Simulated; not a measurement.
# CdSnNa2S4, a composed functional: a self-consistent calculation at fixed positions

Program: an electronic-structure code (development build), plane waves with its own PAW datasets. The cell matches entry 7011307 of the Crystallography Open Database, at 0.976 times its volume per atom.

## Input

Lengths are in Å, energies in eV and positions fractional. Keys for the starting density, mixing and convergence are left out.

```yaml
crystal:
  lattice:
    - [4.603435, 4.672372, 0.0]
    - [4.603435, -4.672372, 0.0]
    - [4.610477, 0.0, -4.637923]
  atoms:
    - { symbol: Cd, position: [0.0054, 0.9946, 0.5] }
    - { symbol: Sn, position: [0.25505, 0.74495, 0.0] }
    - { symbol: Na, position: [0.7966, 0.2034, 0.0] }
    - { symbol: Na, position: [0.5373, 0.4627, 0.5] }
    - { symbol: S, position: [0.6156, 0.8502, 0.9741] }
    - { symbol: S, position: [0.1498, 0.3844, 0.0259] }
    - { symbol: S, position: [0.3335, 0.0803, 0.5618] }
    - { symbol: S, position: [0.9197, 0.6665, 0.4382] }
kpoints:
  mp_grid: { grid: [2, 2, 3], shift: [0, 0, 0] }
magnetization:
  spin_polarized: false
scf:
  occupations: { method: gaussian, width: 0.0257 }
hamiltonian:
  pseudopotentials: { kind: paw }
  xc: { exchange: pbesol, correlation: pbesol, exx: { coeff: 0.317 } }
basis:
  ecutwfc: 420
```

## Result

The hybrid ran on the mesh above. Its free energy and density were then corrected to a 4×4×4 mesh, by adding the change that a PBEsol run showed between the two meshes.

- Free energy: -20729.3518 eV per cell, -2591.1690 eV per atom (its zero depends on the PAW datasets)
- Valence electrons: 76
- k-points at the start of the run: 6
- Spin: not polarised

Electrons near each atom are the smooth valence density's integral over a sphere (radii in Å: Cd 1.40, Sn 1.40, Na 1.40, S 1.32). The spheres may overlap, only waves up to 11 Å⁻¹ are summed, and the values aren't ionic charges.

| Atom | Electrons |
|---|---|
| Cd 1 | 18.83 |
| Sn 2 | 12.47 |
| Na 3 | 8.23 |
| Na 4 | 8.36 |
| S 5 | 5.41 |
| S 6 | 5.41 |
| S 7 | 5.41 |
| S 8 | 5.41 |

Long-wave Fourier components of the smooth valence density, as its integral over the cell times exp(-iG·r), in electrons:

| h k l | d, Å | Re | Im |
|---|---|---|---|
| 0 1 1 | 5.358 | -8.75 | 7.48 |
| 1 0 1 | 5.358 | -8.75 | -7.48 |
| 0 1 0 | 5.352 | 12.5 | 4.99 |
| 1 0 0 | 5.352 | 12.5 | -4.99 |
| 1 -1 0 | 4.672 | 7.01 | 0.28 |
| 0 0 1 | 4.638 | -5.47 | 0.00 |
| 1 1 1 | 4.603 | -5.51 | 0.00 |
| 1 -1 1 | 3.292 | -34.0 | 20.2 |
| 1 -1 -1 | 3.292 | -34.0 | 20.2 |
| 0 2 1 | 3.279 | -35.3 | 3.36 |
| 2 0 1 | 3.279 | -35.3 | -3.36 |
| 1 1 2 | 3.270 | 25.3 | 0.00 |
| 1 1 0 | 3.265 | 25.3 | 0.00 |
| 1 -2 -1 | 2.812 | -11.8 | -0.92 |

This state isn't known to be the ground state.
